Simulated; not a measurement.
# SmB2Ni3, r2SCAN +U: a self-consistent calculation at fixed positions

Program: an electronic-structure code (development build), plane waves with its own PAW datasets. The cell is a known structure type with other elements put in, at an estimated volume. It was generated, and needn't be a real material.

## Input

Lengths are in Å, energies in eV and positions fractional. Keys for the starting density, mixing and convergence are left out.

```yaml
crystal:
  lattice:
    - [5.07857877, 0.0, 0.0]
    - [-2.53928938, 4.39818269, 0.0]
    - [0.0, 0.0, 3.0282333]
  atoms:
    - { symbol: Sm, position: [0.0, 0.0, 0.0], spin: 5.0 }
    - { symbol: B, position: [0.3333, 0.6667, 0.0] }
    - { symbol: B, position: [0.6666, 0.3333, 0.0] }
    - { symbol: Ni, position: [0.5, 0.0, 0.5], spin: 2.0 }
    - { symbol: Ni, position: [0.5, 0.5, 0.5], spin: 2.0 }
    - { symbol: Ni, position: [0.0, 0.5, 0.5], spin: 2.0 }
kpoints:
  mp_grid: { grid: [4, 4, 6], shift: [0.0, 0.0, 0.0] }
magnetization:
  spin_polarized: true
scf:
  occupations: { method: fermi_dirac, width: 0.0806 }
hamiltonian:
  pseudopotentials: { kind: paw }
  xc: r2scan
  hubbard:
    projectors: all-electron-ortho-atomic
    sites:
      - { species: Ni, l: d, u_eff: 5.33 }
      - { species: Sm, l: f, u_eff: 4.26 }
basis:
  ecutwfc: 500
```

## Result

- Free energy: -26100.4451 eV per cell, -4350.0742 eV per atom (its zero depends on the PAW datasets)
- Energy extrapolated to zero smearing: -26100.4064 eV per cell
- Valence electrons: 76
- k-points at the start of the run: 52 (the crystal's symmetry wasn't imposed)
- Spin: collinear
- Total spin moment of the cell: about 6.0 μB

Electrons near each atom are the smooth valence density's integral over a sphere (radii in Å: Sm 1.40, B 1.15, Ni 1.38). The spheres may overlap, only waves up to 11 Å⁻¹ are summed, and the values aren't ionic charges. The spin moments are the program's own, from other spheres that don't overlap.

| Atom | Electrons | Spin moment, μB |
|---|---|---|
| Sm 1 | 13.75 | 5.42 |
| B 2 | 2.81 | -0.01 |
| B 3 | 2.81 | -0.01 |
| Ni 4 | 18.32 | 0.14 |
| Ni 5 | 18.32 | 0.14 |
| Ni 6 | 18.32 | 0.14 |

Long-wave Fourier components of the smooth valence density, as its integral over the cell times exp(-iG·r), in electrons:

| h k l | d, Å | Re | Im |
|---|---|---|---|
| 0 1 0 | 4.398 | -6.24 | 0.00 |
| 1 0 0 | 4.398 | -6.24 | 0.00 |
| 1 -1 0 | 4.398 | -6.24 | 0.00 |
| 0 0 1 | 3.028 | -29.8 | 0.00 |
| 1 1 0 | 2.539 | -3.44 | 0.00 |
| 1 -2 0 | 2.539 | -3.45 | 0.00 |
| 2 -1 0 | 2.539 | -3.45 | 0.00 |
| 0 1 1 | 2.494 | 18.5 | 0.00 |
| 0 1 -1 | 2.494 | 18.5 | 0.00 |
| 1 0 1 | 2.494 | 18.5 | 0.00 |
| 1 0 -1 | 2.494 | 18.5 | 0.00 |
| 1 -1 1 | 2.494 | 18.5 | 0.00 |
| 1 -1 -1 | 2.494 | 18.5 | 0.00 |
| 0 2 0 | 2.199 | 39.4 | 0.00 |

A later search on this cell and these settings reached a lower state, so the state above isn't the ground state. An open f shell has many self-consistent states, and a run often ends in a higher one.
